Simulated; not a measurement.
# H2Hf, PBE: a self-consistent calculation at fixed positions

Program: an electronic-structure code (development build), plane waves with its own PAW datasets. The cell matches entry 2310961 of the Crystallography Open Database, at 1.000 times its volume per atom.

## Input

Lengths are in Å, energies in eV and positions fractional. Keys for the starting density, mixing and convergence are left out.

```yaml
crystal:
  lattice:
    - [-1.738938, 1.738938, 2.180422]
    - [1.738938, -1.738938, 2.180422]
    - [1.738938, 1.738938, -2.180422]
  atoms:
    - { symbol: H, position: [0.75, 0.25, 0.5] }
    - { symbol: H, position: [0.25, 0.75, 0.5] }
    - { symbol: Hf, position: [0.0, 0.0, 0.0] }
kpoints:
  mp_grid: { grid: [7, 7, 7], shift: [0.0, 0.0, 0.0] }
magnetization:
  spin_polarized: false
scf:
  occupations: { method: fermi_dirac }
  lower_state_search: "off"
hamiltonian:
  pseudopotentials: { kind: paw }
  xc: pbe
basis:
  ecutwfc: 420
```

## Result

- Free energy: -15754.5335 eV per cell, -5251.5112 eV per atom (its zero depends on the PAW datasets)
- Energy extrapolated to zero smearing: -15754.5232 eV per cell
- Valence electrons: 28
- k-points at the start of the run: 40
- Spin: not polarised

Electrons near each atom are the smooth valence density's integral over a sphere (radii in Å: H 0.66, Hf 1.40). The spheres may overlap, only waves up to 11 Å⁻¹ are summed, and the values aren't ionic charges.

| Atom | Electrons |
|---|---|
| H 1 | 0.74 |
| H 2 | 0.74 |
| Hf 3 | 24.14 |

Long-wave Fourier components of the smooth valence density, as its integral over the cell times exp(-iG·r), in electrons:

| h k l | d, Å | Re | Im |
|---|---|---|---|
| 0 1 0 | 2.719 | 16.2 | 0.00 |
| 0 1 -1 | 2.719 | 16.2 | 0.00 |
| 1 0 0 | 2.719 | 16.2 | 0.00 |
| 1 0 -1 | 2.719 | 16.2 | 0.00 |
| 0 0 1 | 2.459 | 13.8 | 0.00 |
| 1 -1 0 | 2.459 | 13.8 | 0.00 |
| 1 1 -1 | 2.180 | 12.3 | 0.00 |
| 1 -1 1 | 1.739 | 10.8 | 0.00 |
| 1 -1 -1 | 1.739 | 10.8 | 0.00 |
| 0 2 -1 | 1.631 | 9.82 | 0.00 |
| 1 1 0 | 1.631 | 9.82 | 0.00 |
| 1 1 -2 | 1.631 | 9.82 | 0.00 |
| 2 0 -1 | 1.631 | 9.82 | 0.00 |
| 0 1 1 | 1.465 | 7.46 | 0.00 |

This state isn't known to be the ground state.
